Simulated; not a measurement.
# Hg4P6Br2, r2SCAN: a self-consistent calculation at fixed positions

Program: an electronic-structure code (development build), plane waves with its own PAW datasets. The cell is a known structure type with other elements put in, at an estimated volume. It was generated, and needn't be a real material.

## Input

Lengths are in Å, energies in eV and positions fractional. Keys for the starting density, mixing and convergence are left out.

```yaml
crystal:
  lattice:
    - [4.138101, 4.656068, 0.0]
    - [4.138101, -4.656068, 0.0]
    - [1.380323, 0.0, -7.595406]
  atoms:
    - { symbol: Hg, position: [0.147, 0.853, 0.0] }
    - { symbol: Hg, position: [0.853, 0.147, 0.5] }
    - { symbol: Hg, position: [0.651, 0.357, 0.92] }
    - { symbol: Hg, position: [0.357, 0.651, 0.42] }
    - { symbol: P, position: [0.168, 0.092, 0.685] }
    - { symbol: P, position: [0.092, 0.168, 0.185] }
    - { symbol: P, position: [0.042, 0.458, 0.995] }
    - { symbol: P, position: [0.458, 0.042, 0.495] }
    - { symbol: P, position: [0.418, 0.338, 0.21] }
    - { symbol: P, position: [0.338, 0.418, 0.71] }
    - { symbol: Br, position: [0.623, 0.875, 0.93] }
    - { symbol: Br, position: [0.875, 0.623, 0.43] }
kpoints:
  mp_grid: { grid: [3, 3, 3], shift: [0.5, 0.5, 0.5] }
magnetization:
  spin_polarized: false
scf:
  occupations: { method: fermi_dirac }
  lower_state_search: "off"
hamiltonian:
  pseudopotentials: { kind: paw }
  xc: r2scan
basis:
  ecutwfc: 500
```

## Result

- Free energy: -65452.2639 eV per cell, -5454.3553 eV per atom (its zero depends on the PAW datasets)
- Energy extrapolated to zero smearing: -65452.2610 eV per cell
- Valence electrons: 124
- k-points at the start of the run: 10
- Spin: not polarised

Electrons near each atom are the smooth valence density's integral over a sphere (radii in Å: Hg 1.40, P 1.39, Br 1.40). The spheres may overlap, only waves up to 11 Å⁻¹ are summed, and the values aren't ionic charges.

| Atom | Electrons |
|---|---|
| Hg 1 | 18.59 |
| Hg 2 | 18.59 |
| Hg 3 | 18.58 |
| Hg 4 | 18.58 |
| P 5 | 4.61 |
| P 6 | 4.61 |
| P 7 | 4.43 |
| P 8 | 4.43 |
| P 9 | 4.42 |
| P 10 | 4.42 |
| Br 11 | 6.05 |
| Br 12 | 6.05 |

Long-wave Fourier components of the smooth valence density, as the integral over the cell of the density times exp(-iG·r), in electrons:

| h k l | d, Å | Re | Im |
|---|---|---|---|
| 0 1 0 | 6.130 | -0.33 | -4.04 |
| 1 0 0 | 6.130 | -0.33 | -4.04 |
| 0 1 1 | 5.119 | 9.94 | 5.14 |
| 1 0 1 | 5.119 | -9.94 | -5.14 |
| 1 -1 0 | 4.656 | -11.9 | 0.00 |
| 0 1 -1 | 4.484 | -10.7 | 0.16 |
| 1 0 -1 | 4.484 | 10.7 | -0.16 |
| 1 1 0 | 4.071 | 46.2 | -1.61 |
| 1 -1 1 | 3.970 | 9.97 | -43.4 |
| 1 -1 -1 | 3.970 | -9.97 | -43.4 |
| 0 0 2 | 3.798 | 47.3 | 25.1 |
| 0 1 2 | 3.442 | 0.59 | -7.72 |
| 1 0 2 | 3.442 | 0.59 | -7.72 |
| 0 2 0 | 3.065 | -10.8 | 0.29 |

This state isn't known to be the ground state.
